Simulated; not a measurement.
# In4Y2Se8, r2SCAN: a self-consistent calculation at fixed positions

Program: an electronic-structure code (development build), plane waves with its own PAW datasets. The cell is a known structure type with other elements put in, then strained and with its atoms displaced. It was generated, and needn't be a real material.

## Input

Lengths are in Å, energies in eV and positions fractional. Keys for the starting density, mixing and convergence are left out.

```yaml
crystal:
  lattice:
    - [3.071417, 5.487985, -0.137302]
    - [3.115717, -5.513679, 0.202384]
    - [-0.112339, 0.340066, -11.15282]
  atoms:
    - { symbol: In, position: [0.25475, 0.729997, 0.014577] }
    - { symbol: In, position: [0.731755, 0.187501, 0.015895] }
    - { symbol: In, position: [0.724255, 0.226549, 0.525893] }
    - { symbol: In, position: [0.240064, 0.750181, 0.520392] }
    - { symbol: "Y", position: [0.481303, 0.521003, 0.744243] }
    - { symbol: "Y", position: [0.479771, 0.494461, 0.246358] }
    - { symbol: Se, position: [0.698597, 0.857925, 0.012255] }
    - { symbol: Se, position: [0.343784, 0.211296, 0.998676] }
    - { symbol: Se, position: [0.827438, 0.694661, 0.508978] }
    - { symbol: Se, position: [0.207427, 0.360162, 0.483621] }
    - { symbol: Se, position: [0.462583, 0.964817, 0.671501] }
    - { symbol: Se, position: [0.015305, 0.513259, 0.827593] }
    - { symbol: Se, position: [0.5197, 0.006763, 0.326615] }
    - { symbol: Se, position: [0.021382, 0.521839, 0.197087] }
kpoints:
  mp_grid: { grid: [4, 4, 2], shift: [0.5, 0.0, 0.5] }
magnetization:
  spin_polarized: false
scf:
  occupations: { method: fermi_dirac }
  lower_state_search: "off"
hamiltonian:
  pseudopotentials: { kind: paw }
  xc: r2scan
basis:
  ecutwfc: 500
```

## Result

- Free energy: -73997.2603 eV per cell, -5285.5186 eV per atom (its zero depends on the PAW datasets)
- Energy extrapolated to zero smearing: -73997.1172 eV per cell
- Valence electrons: 202
- k-points at the start of the run: 16
- Spin: not polarised

Electrons near each atom are the smooth valence density's integral over a sphere (radii in Å: In 1.40, Y 1.40, Se 1.40). The spheres may overlap, only waves up to 11 Å⁻¹ are summed, and the values aren't ionic charges.

| Atom | Electrons |
|---|---|
| In 1 | 11.68 |
| In 2 | 12.12 |
| In 3 | 11.69 |
| In 4 | 12.04 |
| Y 5 | 8.65 |
| Y 6 | 8.61 |
| Se 7 | 15.74 |
| Se 8 | 15.06 |
| Se 9 | 15.11 |
| Se 10 | 15.19 |
| Se 11 | 15.56 |
| Se 12 | 15.06 |
| Se 13 | 15.07 |
| Se 14 | 15.08 |

Long-wave Fourier components of the smooth valence density, as its integral over the cell times exp(-iG·r), in electrons:

| h k l | d, Å | Re | Im |
|---|---|---|---|
| 0 0 1 | 11.135 | -2.16 | -1.64 |
| 0 0 2 | 5.568 | 46.1 | -8.96 |
| 1 -1 0 | 5.493 | -47.7 | 10.2 |
| 0 1 0 | 5.407 | -13.7 | 6.90 |
| 1 0 0 | 5.374 | -20.3 | -6.48 |
| 1 -1 1 | 5.050 | 4.76 | 3.94 |
| 0 1 -1 | 4.958 | 7.24 | -4.96 |
| 1 0 1 | 4.863 | 3.56 | 1.91 |
| 1 0 -1 | 4.816 | -1.33 | 2.36 |
| 1 -1 -1 | 4.811 | -1.25 | 6.12 |
| 0 1 1 | 4.775 | -1.31 | -4.18 |
| 1 -1 2 | 4.036 | 12.1 | 7.27 |
| 0 1 -2 | 3.975 | 10.9 | 1.86 |
| 1 0 2 | 3.891 | 8.65 | 9.11 |

This state isn't known to be the ground state.
